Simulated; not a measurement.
# Bi2Ir4, PBE: a self-consistent calculation at fixed positions

Program: an electronic-structure code (development build), plane waves with its own PAW datasets. The cell is a known structure type with other elements put in, at an estimated volume. It was generated, and needn't be a real material.

## Input

Lengths are in Å, energies in eV and positions fractional. Keys for the starting density, mixing and convergence are left out.

```yaml
crystal:
  lattice:
    - [0.0, 3.75857, 3.75857]
    - [3.75857, 0.0, 3.75857]
    - [3.75857, 3.75857, 0.0]
  atoms:
    - { symbol: Bi, position: [0.0, 0.0, 0.0] }
    - { symbol: Bi, position: [0.25, 0.25, 0.25] }
    - { symbol: Ir, position: [0.625, 0.625, 0.625] }
    - { symbol: Ir, position: [0.125, 0.625, 0.625] }
    - { symbol: Ir, position: [0.625, 0.625, 0.125] }
    - { symbol: Ir, position: [0.625, 0.125, 0.625] }
kpoints:
  mp_grid: { grid: [4, 4, 4], shift: [0.0, 0.0, 0.0] }
magnetization:
  spin_polarized: false
scf:
  occupations: { method: fermi_dirac }
  lower_state_search: "off"
hamiltonian:
  pseudopotentials: { kind: paw }
  xc: pbe
basis:
  ecutwfc: 420
```

## Result

- Free energy: -72531.6145 eV per cell, -12088.6024 eV per atom (its zero depends on the PAW datasets)
- Energy extrapolated to zero smearing: -72531.5170 eV per cell
- Valence electrons: 98
- k-points at the start of the run: 8
- Spin: not polarised

Electrons near each atom are the smooth valence density's integral over a sphere (radii in Å: Bi 1.40, Ir 1.40). The spheres may overlap, only waves up to 11 Å⁻¹ are summed, and the values aren't ionic charges.

| Atom | Electrons |
|---|---|
| Bi 1 | 12.80 |
| Bi 2 | 12.80 |
| Ir 3 | 16.15 |
| Ir 4 | 16.15 |
| Ir 5 | 16.15 |
| Ir 6 | 16.15 |

Long-wave Fourier components of the smooth valence density, as its integral over the cell times exp(-iG·r), in electrons:

| h k l | d, Å | Re | Im |
|---|---|---|---|
| 0 1 0 | 4.340 | -7.74 | 7.74 |
| 1 0 0 | 4.340 | -7.74 | 7.74 |
| 0 0 1 | 4.340 | -7.74 | 7.74 |
| 1 1 1 | 4.340 | -7.74 | -7.74 |
| 0 1 -1 | 2.658 | 13.5 | 0.00 |
| 1 0 -1 | 2.658 | 13.5 | 0.00 |
| 1 -1 0 | 2.658 | 13.5 | 0.00 |
| 1 2 1 | 2.658 | 13.5 | 0.00 |
| 2 1 1 | 2.658 | 13.5 | 0.00 |
| 1 1 2 | 2.658 | 13.5 | 0.00 |
| 0 2 1 | 2.267 | 15.4 | 15.4 |
| 1 1 -1 | 2.267 | 15.4 | -15.4 |
| 1 2 0 | 2.267 | 15.4 | 15.4 |
| 1 -1 1 | 2.267 | 15.4 | -15.4 |

This state isn't known to be the ground state.
